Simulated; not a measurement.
# Sc5RhTe2, LDA: a self-consistent calculation at fixed positions

Program: an electronic-structure code (development build), plane waves with its own PAW datasets. The cell is a crystal's, with a point defect. It was generated, and needn't be a real material.

## Input

Lengths are in Å, energies in eV and positions fractional. Keys for the starting density, mixing and convergence are left out.

```yaml
crystal:
  lattice:
    - [3.674738, 6.643022, -0.175186]
    - [-4.125607, 6.903332, 0.066044]
    - [-0.119956, -0.031334, 3.97131]
  atoms:
    - { symbol: Sc, position: [0.227887, 0.764866, 0.013846] }
    - { symbol: Sc, position: [0.763173, 0.989573, 0.024106] }
    - { symbol: Sc, position: [0.619231, 0.392865, 0.512821] }
    - { symbol: Sc, position: [0.387317, 0.993578, 0.517784] }
    - { symbol: Sc, position: [0.999371, 0.61666, 0.496481] }
    - { symbol: Rh, position: [0.002034, 0.009197, 0.517923] }
    - { symbol: Te, position: [0.347819, 0.329037, 0.022382] }
    - { symbol: Te, position: [0.664784, 0.676598, 0.005263] }
kpoints:
  mp_grid: { grid: [3, 3, 5], shift: [0.5, 0.0, 0.0] }
magnetization:
  spin_polarized: false
scf:
  occupations: { method: fermi_dirac }
  lower_state_search: "off"
hamiltonian:
  pseudopotentials: { kind: paw }
  xc: lda
basis:
  ecutwfc: 420
```

## Result

- Free energy: -30382.8861 eV per cell, -3797.8608 eV per atom (its zero depends on the PAW datasets)
- Energy extrapolated to zero smearing: -30382.7365 eV per cell
- Valence electrons: 104
- k-points at the start of the run: 23
- Spin: not polarised

Electrons near each atom are the smooth valence density's integral over a sphere (radii in Å: Sc 1.40, Rh 1.40, Te 1.40). The spheres may overlap, only waves up to 11 Å⁻¹ are summed, and the values aren't ionic charges.

| Atom | Electrons |
|---|---|
| Sc 1 | 9.59 |
| Sc 2 | 9.59 |
| Sc 3 | 9.38 |
| Sc 4 | 9.42 |
| Sc 5 | 9.43 |
| Rh 6 | 16.17 |
| Te 7 | 14.19 |
| Te 8 | 14.24 |

Long-wave Fourier components of the smooth valence density, as its integral over the cell times exp(-iG·r), in electrons:

| h k l | d, Å | Re | Im |
|---|---|---|---|
| 0 1 0 | 6.946 | 7.99 | 10.5 |
| 1 1 0 | 6.761 | 6.71 | 8.94 |
| 1 0 0 | 6.553 | -2.31 | 0.79 |
| 1 2 0 | 4.019 | 24.9 | -5.38 |
| 0 0 1 | 3.965 | 2.33 | -1.07 |
| 1 -1 0 | 3.888 | 18.7 | -11.4 |
| 2 1 0 | 3.791 | 18.9 | 7.92 |
| 0 1 1 | 3.513 | -10.2 | 9.30 |
| 1 0 -1 | 3.489 | -17.9 | -0.60 |
| 0 2 0 | 3.473 | 8.89 | 1.77 |
| 1 1 -1 | 3.449 | -14.6 | 7.43 |
| 1 1 1 | 3.392 | -8.76 | 10.6 |
| 2 2 0 | 3.381 | 8.96 | -0.57 |
| 0 1 -1 | 3.378 | -10.3 | 5.94 |

This state isn't known to be the ground state.
